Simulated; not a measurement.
# In4Sr2As4, r2SCAN: a self-consistent calculation at fixed positions

Program: an electronic-structure code (development build), plane waves with its own PAW datasets. The cell is a crystal's, with a point defect. It was generated, and needn't be a real material.

## Input

Lengths are in Å, energies in eV and positions fractional. Keys for the starting density, mixing and convergence are left out.

```yaml
crystal:
  lattice:
    - [2.087186, 3.615519, -0.00032]
    - [-2.087737, 3.615837, -9.0e-06]
    - [-0.001333, -0.000815, 17.906338]
  atoms:
    - { symbol: In, position: [0.286783, 0.386226, 0.179957] }
    - { symbol: Sr, position: [0.669513, 0.630505, 0.678247] }
    - { symbol: In, position: [0.256425, 0.460661, 0.341789] }
    - { symbol: In, position: [0.735106, 0.623315, 0.82938] }
    - { symbol: In, position: [0.016056, 0.03319, 0.005971] }
    - { symbol: Sr, position: [0.072351, 0.914431, 0.515148] }
    - { symbol: As, position: [0.333805, 0.364154, 0.60828] }
    - { symbol: As, position: [0.687482, 0.638063, 0.126129] }
    - { symbol: As, position: [0.30896, 0.390506, 0.904887] }
    - { symbol: As, position: [0.666898, 0.695883, 0.399954] }
kpoints:
  mp_grid: { grid: [5, 5, 1], shift: [0.0, 0.0, 0.0] }
magnetization:
  spin_polarized: false
scf:
  occupations: { method: fermi_dirac, width: 0.0473 }
  lower_state_search: "off"
hamiltonian:
  pseudopotentials: { kind: paw }
  xc: r2scan
basis:
  ecutwfc: 500
```

## Result

- Free energy: -49017.3875 eV per cell, -4901.7387 eV per atom (its zero depends on the PAW datasets)
- Energy extrapolated to zero smearing: -49017.3714 eV per cell
- Valence electrons: 132
- k-points at the start of the run: 13
- Spin: not polarised

Electrons near each atom are the smooth valence density's integral over a sphere (radii in Å: In 1.40, Sr 1.40, As 1.40). The spheres may overlap, only waves up to 11 Å⁻¹ are summed, and the values aren't ionic charges.

| Atom | Electrons |
|---|---|
| In 1 | 11.58 |
| Sr 2 | 8.36 |
| In 3 | 11.57 |
| In 4 | 11.56 |
| In 5 | 11.26 |
| Sr 6 | 8.20 |
| As 7 | 14.54 |
| As 8 | 14.20 |
| As 9 | 14.08 |
| As 10 | 14.30 |

Long-wave Fourier components of the smooth valence density, as the integral over the cell of the density times exp(-iG·r), in electrons:

| h k l | d, Å | Re | Im |
|---|---|---|---|
| 0 0 1 | 17.906 | 2.52 | -3.42 |
| 0 0 2 | 8.953 | 8.56 | 0.75 |
| 0 0 3 | 5.969 | -2.01 | 2.70 |
| 0 0 4 | 4.477 | -41.0 | 6.81 |
| 0 1 0 | 3.616 | -39.2 | 7.01 |
| 1 1 0 | 3.616 | -19.0 | 4.81 |
| 1 0 0 | 3.615 | -12.1 | -7.02 |
| 0 0 5 | 3.581 | 12.8 | 10.8 |
| 0 1 1 | 3.544 | 6.17 | -4.55 |
| 0 1 -1 | 3.544 | -4.61 | -8.46 |
| 1 1 -1 | 3.544 | 2.71 | -7.63 |
| 1 1 1 | 3.544 | 1.98 | -2.31 |
| 1 0 -1 | 3.544 | 7.69 | 3.47 |
| 1 0 1 | 3.544 | 4.93 | 2.61 |

This state isn't known to be the ground state.
